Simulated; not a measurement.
# SnAuMg, PBEsol: a self-consistent calculation at fixed positions

Program: an electronic-structure code (development build), plane waves with its own PAW datasets. The cell is strained, with displaced atoms. It was generated, and needn't be a real material.

## Input

Lengths are in Å, energies in eV and positions fractional. Keys for the starting density, mixing and convergence are left out.

```yaml
crystal:
  lattice:
    - [-0.042611, 3.104682, 3.178041]
    - [3.162059, -0.039609, 3.175038]
    - [3.157175, 3.096795, -0.034724]
  atoms:
    - { symbol: Sn, position: [0.009345, 0.043658, 0.981963] }
    - { symbol: Au, position: [0.248911, 0.235735, 0.242959] }
    - { symbol: Mg, position: [0.555791, 0.475749, 0.516875] }
kpoints:
  mp_grid: { grid: [5, 5, 5], shift: [0.0, 0.0, 0.0] }
magnetization:
  spin_polarized: false
scf:
  occupations: { method: fermi_dirac }
  lower_state_search: "off"
hamiltonian:
  pseudopotentials: { kind: paw }
  xc: pbesol
basis:
  ecutwfc: 420
```

## Result

- Free energy: -20869.9541 eV per cell, -6956.6514 eV per atom (its zero depends on the PAW datasets)
- Energy extrapolated to zero smearing: -20869.9389 eV per cell
- Valence electrons: 43
- k-points at the start of the run: 63
- Spin: not polarised

Electrons near each atom are the smooth valence density's integral over a sphere (radii in Å: Sn 1.40, Au 1.40, Mg 1.40). The spheres may overlap, only waves up to 11 Å⁻¹ are summed, and the values aren't ionic charges.

| Atom | Electrons |
|---|---|
| Sn 1 | 12.43 |
| Au 2 | 18.13 |
| Mg 3 | 9.09 |

Long-wave Fourier components of the smooth valence density, as its integral over the cell times exp(-iG·r), in electrons:

| h k l | d, Å | Re | Im |
|---|---|---|---|
| 1 0 0 | 3.675 | 2.39 | -11.5 |
| 0 1 0 | 3.671 | 2.77 | -17.3 |
| 0 0 1 | 3.662 | 2.40 | -11.7 |
| 1 1 1 | 3.609 | -0.04 | 13.6 |
| 1 1 0 | 3.194 | 2.96 | -5.43 |
| 0 1 1 | 3.180 | 3.50 | -2.67 |
| 1 0 1 | 3.120 | 2.76 | -3.36 |
| 1 0 -1 | 2.267 | 20.4 | -2.84 |
| 1 -1 0 | 2.244 | 19.6 | -2.36 |
| 0 1 -1 | 2.243 | 19.8 | -0.33 |
| 1 2 1 | 2.240 | 19.5 | -1.87 |
| 2 1 1 | 2.220 | 18.6 | -4.12 |
| 1 1 2 | 2.211 | 19.4 | -1.55 |
| 1 1 -1 | 1.930 | -0.73 | -8.12 |

This state isn't known to be the ground state.
